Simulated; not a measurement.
# Ti2Tl2B2, a composed functional: a self-consistent calculation at fixed positions

Program: an electronic-structure code (development build), plane waves with its own PAW datasets. The cell is a known structure type with other elements put in, then strained and with its atoms displaced. It was generated, and needn't be a real material.

## Input

Lengths are in Å, energies in eV and positions fractional. Keys for the starting density, mixing and convergence are left out.

```yaml
crystal:
  lattice:
    - [3.918003, 0.095778, 0.050633]
    - [0.095778, 3.813434, -0.002648]
    - [0.09561, -0.004999, 7.313756]
  atoms:
    - { symbol: Ti, position: [0.722585, 0.251909, 0.989062] }
    - { symbol: Ti, position: [0.264168, 0.696973, 0.02106] }
    - { symbol: Tl, position: [0.278678, 0.244836, 0.667623] }
    - { symbol: Tl, position: [0.711288, 0.763714, 0.323597] }
    - { symbol: B, position: [0.24258, 0.296884, 0.229352] }
    - { symbol: B, position: [0.815647, 0.731648, 0.760849] }
kpoints:
  mp_grid: { grid: [5, 5, 3], shift: [0.0, 0.0, 0.0] }
magnetization:
  spin_polarized: false
scf:
  occupations: { method: gaussian, width: 0.1968 }
  lower_state_search: "off"
hamiltonian:
  pseudopotentials: { kind: paw }
  xc: { exchange: r2scan, correlation: pbe }
basis:
  ecutwfc: 500
```

## Result

- Free energy: -28231.0077 eV per cell, -4705.1679 eV per atom (its zero depends on the PAW datasets)
- Energy extrapolated to zero smearing: -28230.9619 eV per cell
- Valence electrons: 56
- k-points at the start of the run: 38
- Spin: not polarised

Electrons near each atom are the smooth valence density's integral over a sphere (radii in Å: Ti 1.40, Tl 1.40, B 1.15). The spheres may overlap, only waves up to 11 Å⁻¹ are summed, and the values aren't ionic charges.

| Atom | Electrons |
|---|---|
| Ti 1 | 10.95 |
| Ti 2 | 11.06 |
| Tl 3 | 11.24 |
| Tl 4 | 11.26 |
| B 5 | 2.49 |
| B 6 | 2.36 |

Long-wave Fourier components of the smooth valence density, as its integral over the cell times exp(-iG·r), in electrons:

| h k l | d, Å | Re | Im |
|---|---|---|---|
| 0 0 1 | 7.312 | 11.3 | -0.97 |
| 1 0 0 | 3.913 | -5.11 | -0.40 |
| 0 1 0 | 3.810 | -2.72 | -0.44 |
| 0 0 2 | 3.656 | 3.75 | -1.83 |
| 1 0 1 | 3.488 | 8.38 | 1.32 |
| 1 0 -1 | 3.413 | -9.29 | -0.77 |
| 0 1 -1 | 3.382 | -15.4 | -0.46 |
| 0 1 1 | 3.376 | 8.85 | 0.08 |
| 1 1 0 | 2.800 | -1.51 | 3.42 |
| 1 0 2 | 2.707 | -13.9 | -0.48 |
| 1 -1 0 | 2.665 | 1.20 | 2.01 |
| 0 1 -2 | 2.641 | 5.69 | -2.02 |
| 1 0 -2 | 2.638 | 12.0 | -0.16 |
| 0 1 2 | 2.635 | -9.94 | -0.19 |

This state isn't known to be the ground state.
